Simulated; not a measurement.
# Tb2P2O8, r2SCAN: a self-consistent calculation at fixed positions

Program: an electronic-structure code (development build), plane waves with its own PAW datasets. The cell is strained, with displaced atoms. It was generated, and needn't be a real material.

## Input

Lengths are in Å, energies in eV and positions fractional. Keys for the starting density, mixing and convergence are left out.

```yaml
crystal:
  lattice:
    - [-3.460968, 3.451483, 2.998186]
    - [3.459978, -3.463987, 3.011367]
    - [3.463284, 3.466303, -3.012501]
  atoms:
    - { symbol: Tb, position: [0.014591, 0.984123, 0.023885] }
    - { symbol: Tb, position: [0.714777, 0.243943, 0.489274] }
    - { symbol: P, position: [0.472386, 0.467994, 0.95151] }
    - { symbol: P, position: [0.214877, 0.719787, 0.48554] }
    - { symbol: O, position: [0.555333, 0.369413, 0.173536] }
    - { symbol: O, position: [0.04995, 0.427636, 0.344145] }
    - { symbol: O, position: [0.185338, 0.365498, 0.833336] }
    - { symbol: O, position: [0.101162, 0.775562, 0.700929] }
    - { symbol: O, position: [0.22452, 0.907201, 0.359942] }
    - { symbol: O, position: [0.62184, 0.42865, 0.773038] }
    - { symbol: O, position: [0.61017, 0.926174, 0.696953] }
    - { symbol: O, position: [0.654899, 0.860638, 0.17769] }
kpoints:
  mp_grid: { grid: [4, 4, 4], shift: [0.5, 0.0, 0.0] }
magnetization:
  spin_polarized: false
scf:
  occupations: { method: methfessel_paxton, width: 0.2214 }
  lower_state_search: standard
hamiltonian:
  pseudopotentials: { kind: paw }
  xc: r2scan
basis:
  ecutwfc: 500
```

## Result

- Free energy: -25980.8572 eV per cell, -2165.0714 eV per atom (its zero depends on the PAW datasets)
- Energy extrapolated to zero smearing: -25980.8574 eV per cell
- Valence electrons: 96
- k-points at the start of the run: 32
- Spin: not polarised

Electrons near each atom are the smooth valence density's integral over a sphere (radii in Å: Tb 1.40, P 1.39, O 0.95). The spheres may overlap, only waves up to 11 Å⁻¹ are summed, and the values aren't ionic charges.

| Atom | Electrons |
|---|---|
| Tb 1 | 16.72 |
| Tb 2 | 17.02 |
| P 3 | 9.69 |
| P 4 | 10.41 |
| O 5 | 5.91 |
| O 6 | 6.21 |
| O 7 | 6.15 |
| O 8 | 5.94 |
| O 9 | 6.10 |
| O 10 | 6.00 |
| O 11 | 5.72 |
| O 12 | 5.73 |

Long-wave Fourier components of the smooth valence density, as its integral over the cell times exp(-iG·r), in electrons:

| h k l | d, Å | Re | Im |
|---|---|---|---|
| 0 0 1 | 4.895 | -1.85 | -0.56 |
| 1 -1 0 | 4.892 | -3.11 | -6.68 |
| 0 1 -1 | 4.546 | 8.43 | 12.1 |
| 1 0 -1 | 4.539 | 6.46 | -6.00 |
| 0 1 0 | 4.538 | 8.61 | -8.67 |
| 1 0 0 | 4.527 | 5.40 | 8.20 |
| 1 -1 -1 | 3.462 | 36.2 | 1.53 |
| 1 -1 1 | 3.459 | 35.6 | 3.06 |
| 1 1 -1 | 3.005 | 4.23 | 0.89 |
| 0 1 -2 | 2.756 | 3.79 | -0.21 |
| 1 0 -2 | 2.755 | 0.29 | -0.63 |
| 1 -2 1 | 2.754 | 0.76 | -1.18 |
| 1 -2 0 | 2.753 | 6.85 | -4.39 |
| 0 1 1 | 2.750 | 4.52 | 2.64 |

This state isn't known to be the ground state.
